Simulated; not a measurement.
# Sn2Ga2B2, r2SCAN: a self-consistent calculation at fixed positions

Program: an electronic-structure code (development build), plane waves with its own PAW datasets. The cell is a known structure type with other elements put in, then strained and with its atoms displaced. It was generated, and needn't be a real material.

## Input

Lengths are in Å, energies in eV and positions fractional. Keys for the starting density, mixing and convergence are left out.

```yaml
crystal:
  lattice:
    - [3.228809, -0.010521, 0.010431]
    - [-0.010521, 3.205927, -0.007224]
    - [0.0263, -0.018215, 8.119219]
  atoms:
    - { symbol: Sn, position: [0.747827, 0.735104, 0.730674] }
    - { symbol: Sn, position: [0.251577, 0.260222, 0.275713] }
    - { symbol: Ga, position: [0.246445, 0.218452, 0.913144] }
    - { symbol: Ga, position: [0.722469, 0.758261, 0.082456] }
    - { symbol: B, position: [0.771779, 0.719602, 0.422028] }
    - { symbol: B, position: [0.26766, 0.240771, 0.583459] }
kpoints:
  mp_grid: { grid: [6, 6, 3], shift: [0.0, 0.5, 0.5] }
magnetization:
  spin_polarized: false
scf:
  occupations: { method: gaussian, width: 0.0314 }
  lower_state_search: "off"
hamiltonian:
  pseudopotentials: { kind: paw }
  xc: r2scan
basis:
  ecutwfc: 500
```

## Result

- Free energy: -19962.8218 eV per cell, -3327.1370 eV per atom (its zero depends on the PAW datasets)
- Energy extrapolated to zero smearing: -19962.8214 eV per cell
- Valence electrons: 60
- k-points at the start of the run: 54
- Spin: not polarised

Electrons near each atom are the smooth valence density's integral over a sphere (radii in Å: Sn 1.40, Ga 1.40, B 1.15). The spheres may overlap, only waves up to 11 Å⁻¹ are summed, and the values aren't ionic charges.

| Atom | Electrons |
|---|---|
| Sn 1 | 12.55 |
| Sn 2 | 12.51 |
| Ga 3 | 12.41 |
| Ga 4 | 12.36 |
| B 5 | 2.45 |
| B 6 | 2.43 |

Long-wave Fourier components of the smooth valence density, as its integral over the cell times exp(-iG·r), in electrons:

| h k l | d, Å | Re | Im |
|---|---|---|---|
| 0 0 1 | 8.119 | 12.8 | 0.44 |
| 0 0 2 | 4.059 | -7.18 | 0.99 |
| 1 0 0 | 3.229 | -1.58 | -0.14 |
| 0 1 0 | 3.206 | 0.80 | 0.13 |
| 1 0 1 | 3.007 | -6.89 | 1.01 |
| 1 0 -1 | 2.994 | 4.47 | -0.38 |
| 0 1 -1 | 2.986 | 7.91 | -0.03 |
| 0 1 1 | 2.977 | -3.36 | 1.20 |
| 0 0 3 | 2.706 | 5.55 | -0.38 |
| 1 0 2 | 2.535 | 16.0 | 1.83 |
| 0 1 -2 | 2.521 | -14.5 | -0.51 |
| 1 0 -2 | 2.519 | -16.9 | -1.36 |
| 0 1 2 | 2.510 | 18.3 | 1.25 |
| 1 -1 0 | 2.282 | 28.6 | -0.14 |

This state isn't known to be the ground state.
